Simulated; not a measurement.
# Si2S2La2, r2SCAN: a self-consistent calculation at fixed positions

Program: an electronic-structure code (development build), plane waves with its own PAW datasets. The cell is a known structure type with other elements put in, then strained and with its atoms displaced. It was generated, and needn't be a real material.

## Input

Lengths are in Å, energies in eV and positions fractional. Keys for the starting density, mixing and convergence are left out.

```yaml
crystal:
  lattice:
    - [3.805745, -0.003074, -0.004072]
    - [-0.003074, 3.768425, 0.003479]
    - [-0.009255, 0.007906, 8.607736]
  atoms:
    - { symbol: Si, position: [0.983082, 0.054483, 0.997667] }
    - { symbol: Si, position: [0.4492, 0.469848, 0.016658] }
    - { symbol: S, position: [0.007015, 0.497566, 0.602709] }
    - { symbol: S, position: [0.523659, 0.995347, 0.394182] }
    - { symbol: La, position: [0.984704, 0.490924, 0.255996] }
    - { symbol: La, position: [0.515929, 0.980137, 0.748981] }
kpoints:
  mp_grid: { grid: [5, 5, 2], shift: [0.5, 0.5, 0.5] }
magnetization:
  spin_polarized: false
scf:
  occupations: { method: fermi_dirac }
  lower_state_search: "off"
hamiltonian:
  pseudopotentials: { kind: paw }
  xc: r2scan
basis:
  ecutwfc: 500
```

## Result

- Free energy: -15624.6837 eV per cell, -2604.1140 eV per atom (its zero depends on the PAW datasets)
- Energy extrapolated to zero smearing: -15624.6088 eV per cell
- Valence electrons: 42
- k-points at the start of the run: 25
- Spin: not polarised

Electrons near each atom are the smooth valence density's integral over a sphere (radii in Å: Si 1.40, S 1.32, La 1.40). The spheres may overlap, only waves up to 11 Å⁻¹ are summed, and the values aren't ionic charges.

| Atom | Electrons |
|---|---|
| Si 1 | 3.53 |
| Si 2 | 3.52 |
| S 3 | 5.35 |
| S 4 | 5.36 |
| La 5 | 8.41 |
| La 6 | 8.33 |

Long-wave Fourier components of the smooth valence density, as its integral over the cell times exp(-iG·r), in electrons:

| h k l | d, Å | Re | Im |
|---|---|---|---|
| 0 0 1 | 8.608 | -2.27 | -0.40 |
| 0 0 2 | 4.304 | -6.49 | 0.04 |
| 1 0 0 | 3.806 | 0.15 | 1.09 |
| 0 1 0 | 3.768 | -0.13 | -0.58 |
| 1 0 -1 | 3.483 | -0.46 | 5.08 |
| 1 0 1 | 3.478 | 0.19 | -6.33 |
| 0 1 1 | 3.454 | -0.70 | 5.20 |
| 0 1 -1 | 3.450 | 0.99 | -6.98 |
| 0 0 3 | 2.869 | 4.13 | -0.18 |
| 1 0 -2 | 2.854 | 0.75 | 3.28 |
| 1 0 2 | 2.848 | -0.43 | -4.98 |
| 0 1 2 | 2.838 | -0.21 | 3.92 |
| 0 1 -2 | 2.833 | 0.04 | -5.38 |
| 1 -1 0 | 2.680 | -9.15 | 1.55 |

This state isn't known to be the ground state.
